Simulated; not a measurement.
# InTi, a composed functional: a self-consistent calculation at fixed positions

Program: an electronic-structure code (development build), plane waves with its own PAW datasets. The cell is a known structure type with other elements put in, at an estimated volume. It was generated, and needn't be a real material.

## Input

Lengths are in Å, energies in eV and positions fractional. Keys for the starting density, mixing and convergence are left out.

```yaml
crystal:
  lattice:
    - [1.686677, 2.921407, 0.0]
    - [-1.686677, 2.921407, 0.0]
    - [0.0, -1.947605, 4.092098]
  atoms:
    - { symbol: In, position: [0.5, 0.5, 0.5] }
    - { symbol: Ti, position: [0.0, 0.0, 0.0] }
kpoints:
  mp_grid: { grid: [4, 4, 3], shift: [0, 0, 0] }
magnetization:
  spin_polarized: false
scf:
  occupations: { method: fermi_dirac }
hamiltonian:
  pseudopotentials: { kind: paw }
  xc:
    exchange: pbe
    correlation: pbe
    exx: { coeff: 0.494, omega: 0.298 }
basis:
  ecutwfc: 420
```

## Result

The hybrid ran on the mesh above. Its free energy and density were then corrected to a 6×6×5 mesh, by adding the change that a PBE run showed between the two meshes.

- Free energy: -8103.7152 eV per cell, -4051.8576 eV per atom (its zero depends on the PAW datasets)
- Valence electrons: 25
- k-points at the start of the run: 17
- Spin: not polarised

Electrons near each atom are the smooth valence density's integral over a sphere (radii in Å: In 1.40, Ti 1.40). The spheres may overlap, only waves up to 11 Å⁻¹ are summed, and the values aren't ionic charges.

| Atom | Electrons |
|---|---|
| In 1 | 11.73 |
| Ti 2 | 10.60 |

Long-wave Fourier components of the smooth valence density, as its integral over the cell times exp(-iG·r), in electrons:

| h k l | d, Å | Re | Im |
|---|---|---|---|
| 0 0 1 | 4.092 | -0.61 | 0.00 |
| 0 1 0 | 2.842 | -0.48 | 0.00 |
| 1 0 0 | 2.842 | -0.48 | 0.00 |
| 1 1 -1 | 2.842 | -0.47 | 0.00 |
| 0 1 -1 | 2.638 | 13.0 | 0.00 |
| 1 0 -1 | 2.638 | 13.0 | 0.00 |
| 1 1 0 | 2.638 | 13.0 | 0.00 |
| 0 1 1 | 2.116 | 10.1 | 0.00 |
| 1 1 -2 | 2.116 | 10.1 | 0.00 |
| 1 0 1 | 2.116 | 10.1 | 0.00 |
| 0 0 2 | 2.046 | 9.75 | 0.00 |
| 1 1 1 | 1.880 | 0.20 | 0.00 |
| 0 1 -2 | 1.880 | 0.19 | 0.00 |
| 1 0 -2 | 1.880 | 0.19 | 0.00 |

This state isn't known to be the ground state.
